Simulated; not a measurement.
# Re4Au2P4O2, a composed functional: a self-consistent calculation at fixed positions

Program: an electronic-structure code (development build), plane waves with its own PAW datasets. The cell is a known structure type with other elements put in, at an estimated volume. It was generated, and needn't be a real material.

## Input

Lengths are in Å, energies in eV and positions fractional. Keys for the starting density, mixing and convergence are left out.

```yaml
crystal:
  lattice:
    - [0.0, 3.805009, 0.0]
    - [6.766341, -1.902505, 0.0]
    - [-0.917155, 1.902505, -6.757242]
  atoms:
    - { symbol: Re, position: [0.13209, 0.95247, 0.68829] }
    - { symbol: Re, position: [0.86791, 0.04753, 0.31171] }
    - { symbol: Re, position: [0.17322, 0.61468, 0.26824] }
    - { symbol: Re, position: [0.82678, 0.38532, 0.73176] }
    - { symbol: Au, position: [0.4117, 0.69816, 0.87476] }
    - { symbol: Au, position: [0.5883, 0.30184, 0.12524] }
    - { symbol: P, position: [0.1487, 0.2689, 0.9715] }
    - { symbol: P, position: [0.8513, 0.7311, 0.0285] }
    - { symbol: P, position: [0.5495, 0.646, 0.547] }
    - { symbol: P, position: [0.4505, 0.354, 0.453] }
    - { symbol: O, position: [0.277, 0.9241, 0.3701] }
    - { symbol: O, position: [0.723, 0.0759, 0.6299] }
kpoints:
  mp_grid: { grid: [5, 3, 3], shift: [0.0, 0.0, 0.5] }
magnetization:
  spin_polarized: false
scf:
  occupations: { method: gaussian, width: 0.0374 }
  lower_state_search: "off"
hamiltonian:
  pseudopotentials: { kind: paw }
  xc: { exchange: r2scan, correlation: pbesol }
basis:
  ecutwfc: 500
```

## Result

- Free energy: -74100.5749 eV per cell, -6175.0479 eV per atom (its zero depends on the PAW datasets)
- Energy extrapolated to zero smearing: -74100.5712 eV per cell
- Valence electrons: 130
- k-points at the start of the run: 23
- Spin: not polarised

Electrons near each atom are the smooth valence density's integral over a sphere (radii in Å: Re 1.40, Au 1.40, P 1.39, O 0.95). The spheres may overlap, only waves up to 11 Å⁻¹ are summed, and the values aren't ionic charges.

| Atom | Electrons |
|---|---|
| Re 1 | 13.47 |
| Re 2 | 13.47 |
| Re 3 | 13.55 |
| Re 4 | 13.55 |
| Au 5 | 18.61 |
| Au 6 | 18.61 |
| P 7 | 5.41 |
| P 8 | 5.41 |
| P 9 | 5.31 |
| P 10 | 5.31 |
| O 11 | 5.76 |
| O 12 | 5.76 |

Long-wave Fourier components of the smooth valence density, as its integral over the cell times exp(-iG·r), in electrons:

| h k l | d, Å | Re | Im |
|---|---|---|---|
| 0 0 1 | 6.757 | 3.78 | 0.00 |
| 0 1 0 | 6.705 | -1.49 | 0.00 |
| 0 1 -1 | 5.116 | -8.21 | 0.00 |
| 0 1 1 | 4.468 | -24.5 | 0.00 |
| 1 -1 1 | 3.566 | -3.99 | 0.00 |
| 1 0 0 | 3.566 | -3.99 | 0.00 |
| 1 0 1 | 3.501 | -14.0 | 0.00 |
| 1 -1 0 | 3.501 | -14.0 | 0.00 |
| 0 0 2 | 3.379 | -23.9 | 0.00 |
| 0 2 0 | 3.352 | -2.82 | 0.00 |
| 0 1 -2 | 3.195 | 21.2 | 0.00 |
| 0 2 -1 | 3.178 | -16.2 | 0.00 |
| 1 0 -1 | 2.893 | -12.1 | 0.00 |
| 1 -1 2 | 2.893 | -12.1 | 0.00 |

This state isn't known to be the ground state.
